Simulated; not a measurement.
# Ca4O4, PBE: a self-consistent calculation at fixed positions

Program: an electronic-structure code (development build), plane waves with its own PAW datasets. The cell is strained, with displaced atoms. It was generated, and needn't be a real material.

## Input

Lengths are in Å, energies in eV and positions fractional. Keys for the starting density, mixing and convergence are left out.

```yaml
crystal:
  lattice:
    - [-2.352538, 2.530562, 5.288968]
    - [2.409007, -2.403817, 5.25383]
    - [2.34569, 2.432107, 0.045803]
  atoms:
    - { symbol: Ca, position: [0.054914, 0.979495, 0.997836] }
    - { symbol: Ca, position: [0.010826, 0.50359, 0.42529] }
    - { symbol: Ca, position: [0.510184, 0.980248, 0.509616] }
    - { symbol: Ca, position: [0.500407, 0.480465, 0.98038] }
    - { symbol: O, position: [0.248811, 0.244231, 0.985758] }
    - { symbol: O, position: [0.209697, 0.757829, 0.470203] }
    - { symbol: O, position: [0.744406, 0.231551, 0.411838] }
    - { symbol: O, position: [0.78609, 0.751191, 0.986395] }
kpoints:
  mp_grid: { grid: [3, 3, 5], shift: [0.0, 0.0, 0.5] }
magnetization:
  spin_polarized: false
scf:
  occupations: { method: fermi_dirac }
  lower_state_search: "off"
hamiltonian:
  pseudopotentials: { kind: paw }
  xc: pbe
basis:
  ecutwfc: 420
```

## Result

- Free energy: -9549.3617 eV per cell, -1193.6702 eV per atom (its zero depends on the PAW datasets)
- Energy extrapolated to zero smearing: -9549.3617 eV per cell
- Valence electrons: 64
- k-points at the start of the run: 23
- Spin: not polarised

Electrons near each atom are the smooth valence density's integral over a sphere (radii in Å: Ca 1.40, O 0.95). The spheres may overlap, only waves up to 11 Å⁻¹ are summed, and the values aren't ionic charges.

| Atom | Electrons |
|---|---|
| Ca 1 | 8.79 |
| Ca 2 | 8.67 |
| Ca 3 | 8.53 |
| Ca 4 | 8.53 |
| O 5 | 5.64 |
| O 6 | 5.68 |
| O 7 | 5.59 |
| O 8 | 5.62 |

Long-wave Fourier components of the smooth valence density, as its integral over the cell times exp(-iG·r), in electrons:

| h k l | d, Å | Re | Im |
|---|---|---|---|
| 1 0 0 | 5.769 | 2.19 | -2.66 |
| 0 1 0 | 5.721 | 1.16 | 1.23 |
| 1 1 0 | 5.270 | -0.21 | 2.63 |
| 1 -1 0 | 3.426 | -0.49 | -4.54 |
| 0 0 1 | 3.376 | 1.44 | -4.27 |
| 2 1 0 | 3.138 | -1.93 | -2.07 |
| 1 2 0 | 3.115 | -0.75 | -3.40 |
| 1 0 1 | 2.971 | 1.84 | -5.06 |
| 0 1 -1 | 2.928 | 0.49 | -3.36 |
| 0 1 1 | 2.888 | -2.32 | 0.54 |
| 2 0 0 | 2.885 | 3.66 | -5.58 |
| 1 1 1 | 2.876 | 4.84 | -2.30 |
| 0 2 0 | 2.861 | 3.63 | 2.96 |
| 1 0 -1 | 2.859 | -1.03 | 1.92 |

This state isn't known to be the ground state.
